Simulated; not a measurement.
# Si2YOs2, r2SCAN: a self-consistent calculation at fixed positions

Program: an electronic-structure code (development build), plane waves with its own PAW datasets. The cell is a known structure type with other elements put in, then strained and with its atoms displaced. It was generated, and needn't be a real material.

## Input

Lengths are in Å, energies in eV and positions fractional. Keys for the starting density, mixing and convergence are left out.

```yaml
crystal:
  lattice:
    - [-0.001328, 4.200206, -0.000969]
    - [4.198391, -0.001328, -0.0013]
    - [2.100053, 2.100573, -4.921835]
  atoms:
    - { symbol: Si, position: [0.350329, 0.387943, 0.270167] }
    - { symbol: Si, position: [0.620035, 0.647973, 0.739108] }
    - { symbol: "Y", position: [0.006651, 0.001764, 0.994925] }
    - { symbol: Os, position: [0.729239, 0.252741, 0.503564] }
    - { symbol: Os, position: [0.257123, 0.762175, 0.48048] }
kpoints:
  mp_grid: { grid: [5, 5, 4], shift: [0.5, 0.5, 0.0] }
magnetization:
  spin_polarized: false
scf:
  occupations: { method: fermi_dirac }
  lower_state_search: "off"
hamiltonian:
  pseudopotentials: { kind: paw }
  xc: r2scan
basis:
  ecutwfc: 500
```

## Result

- Free energy: -27936.8532 eV per cell, -5587.3706 eV per atom (its zero depends on the PAW datasets)
- Energy extrapolated to zero smearing: -27936.8113 eV per cell
- Valence electrons: 51
- k-points at the start of the run: 51
- Spin: not polarised

Electrons near each atom are the smooth valence density's integral over a sphere (radii in Å: Si 1.40, Y 1.40, Os 1.40). The spheres may overlap, only waves up to 11 Å⁻¹ are summed, and the values aren't ionic charges.

| Atom | Electrons |
|---|---|
| Si 1 | 4.17 |
| Si 2 | 3.94 |
| Y 3 | 8.78 |
| Os 4 | 15.15 |
| Os 5 | 15.16 |

Long-wave Fourier components of the smooth valence density, as its integral over the cell times exp(-iG·r), in electrons:

| h k l | d, Å | Re | Im |
|---|---|---|---|
| 0 0 1 | 4.921 | -18.2 | -1.03 |
| 1 0 1 | 3.864 | 4.48 | -0.20 |
| 0 1 1 | 3.862 | 5.26 | 0.50 |
| 1 0 0 | 3.862 | 2.22 | -0.61 |
| 0 1 0 | 3.861 | 4.84 | 0.19 |
| 1 -1 0 | 2.970 | -10.8 | -1.32 |
| 1 1 1 | 2.968 | -10.8 | -1.08 |
| 1 0 2 | 2.586 | 6.22 | 0.26 |
| 0 1 2 | 2.586 | 3.56 | -0.06 |
| 1 0 -1 | 2.585 | 7.80 | -0.20 |
| 0 1 -1 | 2.584 | 3.76 | -0.13 |
| 1 -1 -1 | 2.543 | 18.9 | 0.27 |
| 1 -1 1 | 2.543 | 18.9 | 2.05 |
| 1 1 2 | 2.543 | 18.9 | 1.51 |

This state isn't known to be the ground state.
